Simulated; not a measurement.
# C2S2Pr2, PBE: a self-consistent calculation at fixed positions

Program: an electronic-structure code (development build), plane waves with its own PAW datasets. The cell is a known structure type with other elements put in, at an estimated volume. It was generated, and needn't be a real material.

## Input

Lengths are in Å, energies in eV and positions fractional. Keys for the starting density, mixing and convergence are left out.

```yaml
crystal:
  lattice:
    - [3.919057, 0.0, 0.0]
    - [0.0, 3.919057, 0.0]
    - [0.0, 0.0, 6.851007]
  atoms:
    - { symbol: C, position: [0.75, 0.25, 0.0] }
    - { symbol: C, position: [0.25, 0.75, 0.0] }
    - { symbol: S, position: [0.25, 0.25, 0.6496] }
    - { symbol: S, position: [0.75, 0.75, 0.3504] }
    - { symbol: Pr, position: [0.25, 0.25, 0.23031] }
    - { symbol: Pr, position: [0.75, 0.75, 0.76969] }
kpoints:
  mp_grid: { grid: [5, 5, 3], shift: [0.5, 0.5, 0.0] }
magnetization:
  spin_polarized: false
scf:
  occupations: { method: fermi_dirac }
  lower_state_search: "off"
hamiltonian:
  pseudopotentials: { kind: paw }
  xc: pbe
basis:
  ecutwfc: 420
```

## Result

- Free energy: -16176.2310 eV per cell, -2696.0385 eV per atom (its zero depends on the PAW datasets)
- Energy extrapolated to zero smearing: -16176.0529 eV per cell
- Valence electrons: 46
- k-points at the start of the run: 12
- Spin: not polarised

Electrons near each atom are the smooth valence density's integral over a sphere (radii in Å: C 1.06, S 1.32, Pr 1.40). The spheres may overlap, only waves up to 11 Å⁻¹ are summed, and the values aren't ionic charges.

| Atom | Electrons |
|---|---|
| C 1 | 3.38 |
| C 2 | 3.38 |
| S 3 | 5.32 |
| S 4 | 5.32 |
| Pr 5 | 10.50 |
| Pr 6 | 10.50 |

Long-wave Fourier components of the smooth valence density, as its integral over the cell times exp(-iG·r), in electrons:

| h k l | d, Å | Re | Im |
|---|---|---|---|
| 0 0 1 | 6.851 | 3.88 | 0.00 |
| 0 0 2 | 3.425 | -9.48 | 0.00 |
| 0 1 1 | 3.402 | -7.83 | 0.00 |
| 0 1 -1 | 3.402 | 7.83 | 0.00 |
| 1 0 1 | 3.402 | -7.83 | 0.00 |
| 1 0 -1 | 3.402 | 7.83 | 0.00 |
| 1 1 0 | 2.771 | -10.2 | 0.00 |
| 1 -1 0 | 2.771 | 10.2 | 0.00 |
| 0 1 2 | 2.579 | -5.84 | 0.00 |
| 0 1 -2 | 2.579 | 5.84 | 0.00 |
| 1 0 2 | 2.579 | -5.84 | 0.00 |
| 1 0 -2 | 2.579 | 5.84 | 0.00 |
| 1 1 1 | 2.569 | 4.97 | 0.00 |
| 1 1 -1 | 2.569 | 4.97 | 0.00 |

This state isn't known to be the ground state.
